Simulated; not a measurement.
# W2Mg2, PBE: a self-consistent calculation at fixed positions

Program: an electronic-structure code (development build), plane waves with its own PAW datasets. The cell is strained, with displaced atoms. It was generated, and needn't be a real material.

## Input

Lengths are in Å, energies in eV and positions fractional. Keys for the starting density, mixing and convergence are left out.

```yaml
crystal:
  lattice:
    - [4.469672, 0.006901, 0.041359]
    - [0.008347, 5.519029, 0.103796]
    - [0.070546, 0.090266, 4.792976]
  atoms:
    - { symbol: W, position: [0.061095, 0.230954, 0.295023] }
    - { symbol: W, position: [0.046603, 0.832648, 0.847736] }
    - { symbol: Mg, position: [0.535939, 0.646778, 0.282917] }
    - { symbol: Mg, position: [0.557502, 0.300634, 0.776678] }
kpoints:
  mp_grid: { grid: [4, 3, 4], shift: [0.5, 0.5, 0.0] }
magnetization:
  spin_polarized: false
scf:
  occupations: { method: fermi_dirac }
  lower_state_search: "off"
hamiltonian:
  pseudopotentials: { kind: paw }
  xc: pbe
basis:
  ecutwfc: 420
```

## Result

- Free energy: -24608.3748 eV per cell, -6152.0937 eV per atom (its zero depends on the PAW datasets)
- Energy extrapolated to zero smearing: -24608.2827 eV per cell
- Valence electrons: 48
- k-points at the start of the run: 24
- Spin: not polarised

Electrons near each atom are the smooth valence density's integral over a sphere (radii in Å: W 1.40, Mg 1.40). The spheres may overlap, only waves up to 11 Å⁻¹ are summed, and the values aren't ionic charges.

| Atom | Electrons |
|---|---|
| W 1 | 11.79 |
| W 2 | 11.76 |
| Mg 3 | 8.76 |
| Mg 4 | 8.74 |

Long-wave Fourier components of the smooth valence density, as its integral over the cell times exp(-iG·r), in electrons:

| h k l | d, Å | Re | Im |
|---|---|---|---|
| 0 1 0 | 5.516 | -0.97 | -2.78 |
| 0 0 1 | 4.790 | 2.87 | -1.50 |
| 1 0 0 | 4.469 | 3.46 | -2.01 |
| 0 1 1 | 3.686 | 1.36 | 9.19 |
| 0 1 -1 | 3.551 | 3.84 | -0.43 |
| 1 1 0 | 3.476 | 11.7 | -3.36 |
| 1 -1 0 | 3.468 | 11.4 | -3.49 |
| 1 0 1 | 3.307 | 0.75 | -1.07 |
| 1 0 -1 | 3.229 | 4.55 | 0.22 |
| 1 1 1 | 2.872 | -18.0 | 13.9 |
| 1 -1 -1 | 2.816 | -23.0 | -0.08 |
| 1 -1 1 | 2.802 | 20.6 | -14.6 |
| 1 1 -1 | 2.758 | 24.1 | -0.50 |
| 0 2 0 | 2.758 | -16.7 | 1.52 |

This state isn't known to be the ground state.
